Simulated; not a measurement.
# Sc2Si2Ga7, a composed functional: a self-consistent calculation at fixed positions

Program: an electronic-structure code (development build), plane waves with its own PAW datasets. The cell is a known structure type with other elements put in, at an estimated volume. It was generated, and needn't be a real material.

## Input

Lengths are in Å, energies in eV and positions fractional. Keys for the starting density, mixing and convergence are left out.

```yaml
crystal:
  lattice:
    - [3.762931, 4.921638, 0.0]
    - [3.762931, -4.921638, 0.0]
    - [1.235274, 0.0, -5.295728]
  atoms:
    - { symbol: Sc, position: [0.3, 0.7, 0.5] }
    - { symbol: Sc, position: [0.7, 0.3, 0.5] }
    - { symbol: Si, position: [0.222, 0.222, 0.064] }
    - { symbol: Si, position: [0.778, 0.778, 0.936] }
    - { symbol: Ga, position: [0.0, 0.0, 0.0] }
    - { symbol: Ga, position: [0.403, 0.403, 0.767] }
    - { symbol: Ga, position: [0.597, 0.597, 0.233] }
    - { symbol: Ga, position: [0.4, 0.1, 0.269] }
    - { symbol: Ga, position: [0.9, 0.6, 0.731] }
    - { symbol: Ga, position: [0.6, 0.9, 0.731] }
    - { symbol: Ga, position: [0.1, 0.4, 0.269] }
kpoints:
  mp_grid: { grid: [3, 3, 4], shift: [0.0, 0.0, 0.0] }
magnetization:
  spin_polarized: false
scf:
  occupations: { method: gaussian, width: 0.0368 }
  lower_state_search: "off"
hamiltonian:
  pseudopotentials: { kind: paw }
  xc: { exchange: { rpbe: 0.54, slater: 0.46 }, correlation: pbesol }
basis:
  ecutwfc: 420
```

## Result

- Free energy: -31623.1345 eV per cell, -2874.8304 eV per atom (its zero depends on the PAW datasets)
- Energy extrapolated to zero smearing: -31623.1286 eV per cell
- Valence electrons: 121
- k-points at the start of the run: 14
- Spin: not polarised

Electrons near each atom are the smooth valence density's integral over a sphere (radii in Å: Sc 1.40, Si 1.40, Ga 1.40). The spheres may overlap, only waves up to 11 Å⁻¹ are summed, and the values aren't ionic charges.

| Atom | Electrons |
|---|---|
| Sc 1 | 10.07 |
| Sc 2 | 10.07 |
| Si 3 | 6.14 |
| Si 4 | 6.14 |
| Ga 5 | 13.16 |
| Ga 6 | 12.74 |
| Ga 7 | 12.74 |
| Ga 8 | 12.61 |
| Ga 9 | 12.61 |
| Ga 10 | 12.61 |
| Ga 11 | 12.61 |

Long-wave Fourier components of the smooth valence density, as its integral over the cell times exp(-iG·r), in electrons:

| h k l | d, Å | Re | Im |
|---|---|---|---|
| 0 1 0 | 5.878 | -12.2 | 0.00 |
| 1 0 0 | 5.878 | -12.2 | 0.00 |
| 0 0 1 | 5.296 | -4.54 | 0.00 |
| 1 -1 0 | 4.922 | 10.8 | 0.00 |
| 0 1 1 | 4.348 | 0.18 | 0.00 |
| 1 0 1 | 4.348 | 0.18 | 0.00 |
| 1 1 0 | 3.665 | -11.9 | 0.00 |
| 0 1 -1 | 3.620 | 26.7 | 0.00 |
| 1 0 -1 | 3.620 | 26.7 | 0.00 |
| 1 -1 1 | 3.605 | 28.6 | 0.00 |
| 1 -1 -1 | 3.605 | 28.6 | 0.00 |
| 1 1 1 | 3.396 | -20.2 | 0.00 |
| 1 -2 0 | 2.995 | 5.07 | 0.00 |
| 2 -1 0 | 2.995 | 5.07 | 0.00 |

This state isn't known to be the ground state.
